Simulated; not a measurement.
# Mn8Ba8Ge8, PBE: a self-consistent calculation at fixed positions

Program: an electronic-structure code (development build), plane waves with its own PAW datasets. The cell is disordered. It was generated, and needn't be a real material.

## Input

Lengths are in Å, energies in eV and positions fractional. Keys for the starting density, mixing and convergence are left out.

```yaml
crystal:
  lattice:
    - [8.997869, 0.651655, 5.407497]
    - [-1.291534, 8.929434, 1.827159]
    - [-1.613778, -0.640509, 7.289827]
  atoms:
    - { symbol: Mn, position: [0.7594, 0.757027, 0.081343] }
    - { symbol: Mn, position: [0.120669, 0.34216, 0.330057] }
    - { symbol: Mn, position: [0.533279, 0.586906, 0.255518] }
    - { symbol: Mn, position: [0.975224, 0.773437, 0.750273] }
    - { symbol: Mn, position: [0.81362, 0.432606, 0.810911] }
    - { symbol: Mn, position: [0.982115, 0.239602, 0.126987] }
    - { symbol: Mn, position: [0.081021, 0.508689, 0.616154] }
    - { symbol: Mn, position: [0.942993, 0.532857, 0.026559] }
    - { symbol: Ba, position: [0.513223, 0.831048, 0.923183] }
    - { symbol: Ba, position: [0.598672, 0.401534, 0.605098] }
    - { symbol: Ba, position: [0.881809, 0.663968, 0.419105] }
    - { symbol: Ba, position: [0.417652, 0.261098, 0.320794] }
    - { symbol: Ba, position: [0.168249, 0.959677, 0.963852] }
    - { symbol: Ba, position: [0.850544, 0.082243, 0.878963] }
    - { symbol: Ba, position: [0.318718, 0.664383, 0.67865] }
    - { symbol: Ba, position: [0.754666, 0.050671, 0.456753] }
    - { symbol: Ge, position: [0.068048, 0.921249, 0.404202] }
    - { symbol: Ge, position: [0.159467, 0.591415, 0.097974] }
    - { symbol: Ge, position: [0.599082, 0.773391, 0.459022] }
    - { symbol: Ge, position: [0.22447, 0.295168, 0.726429] }
    - { symbol: Ge, position: [0.150973, 0.101848, 0.567811] }
    - { symbol: Ge, position: [0.551463, 0.155842, 0.938109] }
    - { symbol: Ge, position: [0.440316, 0.979103, 0.576215] }
    - { symbol: Ge, position: [0.289801, 0.689629, 0.279034] }
kpoints:
  mp_grid: { grid: [2, 2, 3], shift: [0.5, 0.0, 0.0] }
magnetization:
  spin_polarized: false
scf:
  occupations: { method: fermi_dirac, width: 0.0411 }
  lower_state_search: "off"
hamiltonian:
  pseudopotentials: { kind: paw }
  xc: pbe
basis:
  ecutwfc: 420
```

## Result

- Free energy: -113125.0187 eV per cell, -4713.5424 eV per atom (its zero depends on the PAW datasets)
- Energy extrapolated to zero smearing: -113124.8589 eV per cell
- Valence electrons: 312
- k-points at the start of the run: 6
- Spin: not polarised

Electrons near each atom are the smooth valence density's integral over a sphere (radii in Å: Mn 1.40, Ba 1.40, Ge 1.40). The spheres may overlap, only waves up to 11 Å⁻¹ are summed, and the values aren't ionic charges.

| Atom | Electrons |
|---|---|
| Mn 1 | 14.09 |
| Mn 2 | 14.07 |
| Mn 3 | 14.16 |
| Mn 4 | 14.10 |
| Mn 5 | 13.97 |
| Mn 6 | 14.03 |
| Mn 7 | 14.13 |
| Mn 8 | 14.11 |
| Ba 9 | 7.48 |
| Ba 10 | 7.45 |
| Ba 11 | 7.51 |
| Ba 12 | 7.49 |
| Ba 13 | 7.46 |
| Ba 14 | 7.46 |
| Ba 15 | 7.52 |
| Ba 16 | 7.43 |
| Ge 17 | 12.81 |
| Ge 18 | 12.91 |
| Ge 19 | 12.98 |
| Ge 20 | 12.74 |
| Ge 21 | 12.93 |
| Ge 22 | 12.78 |
| Ge 23 | 12.93 |
| Ge 24 | 12.83 |

Long-wave Fourier components of the smooth valence density, as its integral over the cell times exp(-iG·r), in electrons:

| h k l | d, Å | Re | Im |
|---|---|---|---|
| 1 0 0 | 9.998 | 36.4 | -16.5 |
| 0 1 0 | 9.114 | -20.8 | 20.6 |
| 0 0 1 | 7.059 | -12.0 | -1.05 |
| 1 0 1 | 6.845 | 8.26 | 35.9 |
| 1 -1 0 | 6.741 | -7.26 | 12.3 |
| 1 1 0 | 6.730 | -35.6 | -10.1 |
| 0 1 1 | 5.982 | 1.37 | 11.8 |
| 1 1 1 | 5.847 | -9.77 | -6.79 |
| 0 1 -1 | 5.250 | -34.7 | -17.9 |
| 1 -1 1 | 5.163 | 8.25 | -25.4 |
| 1 0 -1 | 5.077 | 20.2 | 23.2 |
| 2 0 0 | 4.999 | 28.1 | -32.1 |
| 2 0 1 | 4.843 | -16.5 | 18.7 |
| 1 -1 -1 | 4.630 | -60.5 | 14.2 |

This state isn't known to be the ground state.
